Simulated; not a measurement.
# Ag2Hf2La, PBE: a self-consistent calculation at fixed positions

Program: an electronic-structure code (development build), plane waves with its own PAW datasets. The cell is a known structure type with other elements put in, at an estimated volume. It was generated, and needn't be a real material.

## Input

Lengths are in Å, energies in eV and positions fractional. Keys for the starting density, mixing and convergence are left out.

```yaml
crystal:
  lattice:
    - [0.0, 4.483488, 0.0]
    - [4.483488, 0.0, 0.0]
    - [2.241744, 2.241744, -5.553471]
  atoms:
    - { symbol: Ag, position: [0.75, 0.25, 0.5] }
    - { symbol: Ag, position: [0.25, 0.75, 0.5] }
    - { symbol: Hf, position: [0.378, 0.378, 0.244] }
    - { symbol: Hf, position: [0.622, 0.622, 0.756] }
    - { symbol: La, position: [0.0, 0.0, 0.0] }
kpoints:
  mp_grid: { grid: [4, 4, 3], shift: [0.5, 0.5, 0.0] }
magnetization:
  spin_polarized: false
scf:
  occupations: { method: fermi_dirac }
  lower_state_search: "off"
hamiltonian:
  pseudopotentials: { kind: paw }
  xc: pbe
basis:
  ecutwfc: 420
```

## Result

- Free energy: -52871.7529 eV per cell, -10574.3506 eV per atom (its zero depends on the PAW datasets)
- Energy extrapolated to zero smearing: -52871.6630 eV per cell
- Valence electrons: 101
- k-points at the start of the run: 16
- Spin: not polarised

Electrons near each atom are the smooth valence density's integral over a sphere (radii in Å: Ag 1.40, Hf 1.40, La 1.40). The spheres may overlap, only waves up to 11 Å⁻¹ are summed, and the values aren't ionic charges.

| Atom | Electrons |
|---|---|
| Ag 1 | 18.40 |
| Ag 2 | 18.40 |
| Hf 3 | 24.16 |
| Hf 4 | 24.16 |
| La 5 | 8.25 |

Long-wave Fourier components of the smooth valence density, as its integral over the cell times exp(-iG·r), in electrons:

| h k l | d, Å | Re | Im |
|---|---|---|---|
| 0 0 1 | 5.553 | -23.6 | 0.00 |
| 0 1 0 | 4.157 | -23.6 | 0.00 |
| 0 1 1 | 4.157 | -23.5 | 0.00 |
| 1 0 0 | 4.157 | -23.6 | 0.00 |
| 1 0 1 | 4.157 | -23.5 | 0.00 |
| 1 1 1 | 3.170 | 14.1 | 0.00 |
| 1 -1 0 | 3.170 | 14.1 | 0.00 |
| 0 1 2 | 2.855 | 25.9 | 0.00 |
| 0 1 -1 | 2.855 | 25.9 | 0.00 |
| 1 0 2 | 2.855 | 25.9 | 0.00 |
| 1 0 -1 | 2.855 | 25.9 | 0.00 |
| 0 0 2 | 2.777 | -5.34 | 0.00 |
| 1 1 0 | 2.753 | 28.1 | 0.00 |
| 1 1 2 | 2.753 | 28.1 | 0.00 |

This state isn't known to be the ground state.
